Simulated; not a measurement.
# Sn2Cu6, PBEsol: a self-consistent calculation at fixed positions

Program: an electronic-structure code (development build), plane waves with its own PAW datasets. The cell is a known structure type with other elements put in, at an estimated volume. It was generated, and needn't be a real material.

## Input

Lengths are in Å, energies in eV and positions fractional. Keys for the starting density, mixing and convergence are left out.

```yaml
crystal:
  lattice:
    - [2.70801974, 4.69042395, 0.0]
    - [-2.70801974, 4.69042395, 0.0]
    - [0.0, 0.0, 4.34720569]
  atoms:
    - { symbol: Sn, position: [0.3333, 0.3334, 0.25] }
    - { symbol: Sn, position: [0.6666, 0.6667, 0.75] }
    - { symbol: Cu, position: [0.833, 0.833, 0.25] }
    - { symbol: Cu, position: [0.167, 0.666, 0.75] }
    - { symbol: Cu, position: [0.334, 0.833, 0.25] }
    - { symbol: Cu, position: [0.167, 0.167, 0.75] }
    - { symbol: Cu, position: [0.833, 0.334, 0.25] }
    - { symbol: Cu, position: [0.666, 0.167, 0.75] }
kpoints:
  mp_grid: { grid: [4, 4, 4], shift: [0.0, 0.0, 0.0] }
magnetization:
  spin_polarized: false
scf:
  occupations: { method: fermi_dirac }
  lower_state_search: "off"
hamiltonian:
  pseudopotentials: { kind: paw }
  xc: pbesol
basis:
  ecutwfc: 420
```

## Result

- Free energy: -51432.0159 eV per cell, -6429.0020 eV per atom (its zero depends on the PAW datasets)
- Energy extrapolated to zero smearing: -51431.9718 eV per cell
- Valence electrons: 142
- k-points at the start of the run: 21
- Spin: not polarised

Electrons near each atom are the smooth valence density's integral over a sphere (radii in Å: Sn 1.40, Cu 1.40). The spheres may overlap, only waves up to 11 Å⁻¹ are summed, and the values aren't ionic charges.

| Atom | Electrons |
|---|---|
| Sn 1 | 12.60 |
| Sn 2 | 12.60 |
| Cu 3 | 18.74 |
| Cu 4 | 18.74 |
| Cu 5 | 18.74 |
| Cu 6 | 18.74 |
| Cu 7 | 18.74 |
| Cu 8 | 18.74 |

Long-wave Fourier components of the smooth valence density, as its integral over the cell times exp(-iG·r), in electrons:

| h k l | d, Å | Re | Im |
|---|---|---|---|
| 0 1 0 | 4.690 | 5.76 | 0.00 |
| 1 0 0 | 4.690 | 5.76 | 0.00 |
| 1 1 0 | 4.690 | 5.77 | 0.00 |
| 0 1 1 | 3.188 | 11.2 | 0.00 |
| 0 1 -1 | 3.188 | -11.2 | 0.00 |
| 1 0 1 | 3.188 | 11.2 | 0.00 |
| 1 0 -1 | 3.188 | -11.2 | 0.00 |
| 1 1 1 | 3.188 | -11.2 | 0.00 |
| 1 1 -1 | 3.188 | 11.2 | 0.00 |
| 1 -1 0 | 2.708 | -12.8 | 0.01 |
| 1 2 0 | 2.708 | -12.8 | 0.00 |
| 2 1 0 | 2.708 | -12.8 | 0.00 |
| 0 2 0 | 2.345 | -44.5 | 0.00 |
| 2 0 0 | 2.345 | -44.5 | 0.00 |

This state isn't known to be the ground state.
